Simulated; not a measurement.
# Cl6Tl2, PBE: a self-consistent calculation at fixed positions

Program: an electronic-structure code (development build), plane waves with its own PAW datasets. The cell is a known structure type with other elements put in, at an estimated volume. It was generated, and needn't be a real material.

## Input

Lengths are in Å, energies in eV and positions fractional. Keys for the starting density, mixing and convergence are left out.

```yaml
crystal:
  lattice:
    - [0.0, 7.237568, 0.0]
    - [6.307401, -3.618784, 0.0]
    - [-1.964892, 3.618784, -6.045465]
  atoms:
    - { symbol: Cl, position: [0.7369, 0.0, 0.0] }
    - { symbol: Cl, position: [0.2631, 0.0, 0.0] }
    - { symbol: Cl, position: [0.30765, 0.1744, 0.5591] }
    - { symbol: Cl, position: [0.69235, 0.8256, 0.4409] }
    - { symbol: Cl, position: [0.17873, 0.55276, 0.1953] }
    - { symbol: Cl, position: [0.82127, 0.44724, 0.8047] }
    - { symbol: Tl, position: [0.34131, 0.91264, 0.23002] }
    - { symbol: Tl, position: [0.65869, 0.08736, 0.76998] }
kpoints:
  mp_grid: { grid: [3, 3, 3], shift: [0.0, 0.0, 0.5] }
magnetization:
  spin_polarized: false
scf:
  occupations: { method: gaussian, width: 0.0637 }
  lower_state_search: "off"
hamiltonian:
  pseudopotentials: { kind: paw }
  xc: pbe
basis:
  ecutwfc: 420
```

## Result

- Free energy: -29368.7582 eV per cell, -3671.0948 eV per atom (its zero depends on the PAW datasets)
- Energy extrapolated to zero smearing: -29368.7582 eV per cell
- Valence electrons: 68
- k-points at the start of the run: 10
- Spin: not polarised

Electrons near each atom are the smooth valence density's integral over a sphere (radii in Å: Cl 1.28, Tl 1.40). The spheres may overlap, only waves up to 11 Å⁻¹ are summed, and the values aren't ionic charges.

| Atom | Electrons |
|---|---|
| Cl 1 | 6.28 |
| Cl 2 | 6.28 |
| Cl 3 | 6.28 |
| Cl 4 | 6.28 |
| Cl 5 | 6.28 |
| Cl 6 | 6.28 |
| Tl 7 | 11.64 |
| Tl 8 | 11.64 |

Long-wave Fourier components of the smooth valence density, as its integral over the cell times exp(-iG·r), in electrons:

| h k l | d, Å | Re | Im |
|---|---|---|---|
| 0 0 1 | 6.045 | 7.33 | 0.00 |
| 0 1 0 | 5.998 | 24.0 | 0.00 |
| 1 0 0 | 5.911 | -11.5 | 0.00 |
| 1 -1 1 | 5.911 | -11.5 | 0.00 |
| 1 0 1 | 5.189 | -19.4 | 0.00 |
| 1 -1 0 | 5.189 | -19.4 | 0.00 |
| 0 1 -1 | 5.123 | -12.4 | 0.00 |
| 0 1 1 | 3.722 | 18.2 | 0.00 |
| 1 0 -1 | 3.656 | 20.4 | 0.00 |
| 1 -1 2 | 3.656 | 20.4 | 0.00 |
| 1 1 0 | 3.635 | -10.8 | 0.00 |
| 1 -2 1 | 3.635 | -10.8 | 0.00 |
| 2 -1 1 | 3.619 | 25.0 | 0.00 |
| 1 0 2 | 3.156 | -9.61 | 0.00 |

This state isn't known to be the ground state.
